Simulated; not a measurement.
# CaGaC2N4, r2SCAN: a self-consistent calculation at fixed positions

Program: an electronic-structure code (development build), plane waves with its own PAW datasets. The cell is a crystal's, with a point defect. It was generated, and needn't be a real material.

## Input

Lengths are in Å, energies in eV and positions fractional. Keys for the starting density, mixing and convergence are left out.

```yaml
crystal:
  lattice:
    - [1.250966, -3.371264, -0.013624]
    - [1.330661, 0.462899, -6.103542]
    - [3.994714, 1.475165, 3.003721]
  atoms:
    - { symbol: Ca, position: [0.000291, 0.989195, 0.0082] }
    - { symbol: Ga, position: [0.511997, 0.494714, 0.992304] }
    - { symbol: C, position: [0.484836, 0.999096, 0.488868] }
    - { symbol: C, position: [0.999072, 0.502369, 0.505427] }
    - { symbol: "N", position: [0.992983, 0.410424, 0.251173] }
    - { symbol: "N", position: [0.49246, 0.915526, 0.2424] }
    - { symbol: "N", position: [0.505146, 0.078765, 0.776136] }
    - { symbol: "N", position: [0.008253, 0.583174, 0.747573] }
kpoints:
  mp_grid: { grid: [5, 3, 4], shift: [0.5, 0.0, 0.0] }
magnetization:
  spin_polarized: false
scf:
  occupations: { method: fermi_dirac, width: 0.0453 }
  lower_state_search: "off"
hamiltonian:
  pseudopotentials: { kind: paw }
  xc: r2scan
total_charge: -1
basis:
  ecutwfc: 500
```

## Result

- Free energy: -7649.3327 eV per cell, -956.1666 eV per atom (its zero depends on the PAW datasets)
- Energy extrapolated to zero smearing: -7649.3327 eV per cell
- Valence electrons: 52
- k-points at the start of the run: 31
- Spin: not polarised

Electrons near each atom are the smooth valence density's integral over a sphere (radii in Å: Ca 1.40, Ga 1.40, C 1.06, N 1.02). The spheres may overlap, only waves up to 11 Å⁻¹ are summed, and the values aren't ionic charges.

| Atom | Electrons |
|---|---|
| Ca 1 | 8.73 |
| Ga 2 | 11.91 |
| C 3 | 4.95 |
| C 4 | 5.52 |
| N 5 | 5.38 |
| N 6 | 5.48 |
| N 7 | 5.10 |
| N 8 | 5.53 |

Long-wave Fourier components of the smooth valence density, as its integral over the cell times exp(-iG·r), in electrons:

| h k l | d, Å | Re | Im |
|---|---|---|---|
| 0 1 0 | 5.799 | -3.34 | 0.20 |
| 0 0 1 | 4.825 | 13.4 | 0.02 |
| 0 1 -1 | 4.679 | -2.22 | 1.05 |
| 1 0 0 | 3.596 | -3.44 | 0.40 |
| 0 1 1 | 3.167 | -2.92 | -1.14 |
| 1 1 0 | 3.068 | -1.42 | -0.49 |
| 0 2 -1 | 3.045 | -1.43 | 0.58 |
| 1 -1 0 | 3.044 | -2.05 | -1.37 |
| 0 2 0 | 2.900 | 25.2 | 1.51 |
| 1 0 1 | 2.886 | -4.22 | 0.42 |
| 1 0 -1 | 2.880 | -4.22 | 1.24 |
| 1 1 -1 | 2.857 | 25.0 | 0.21 |
| 1 -1 1 | 2.845 | 23.9 | -1.08 |
| 0 1 -2 | 2.603 | -4.11 | 0.30 |

This state isn't known to be the ground state.
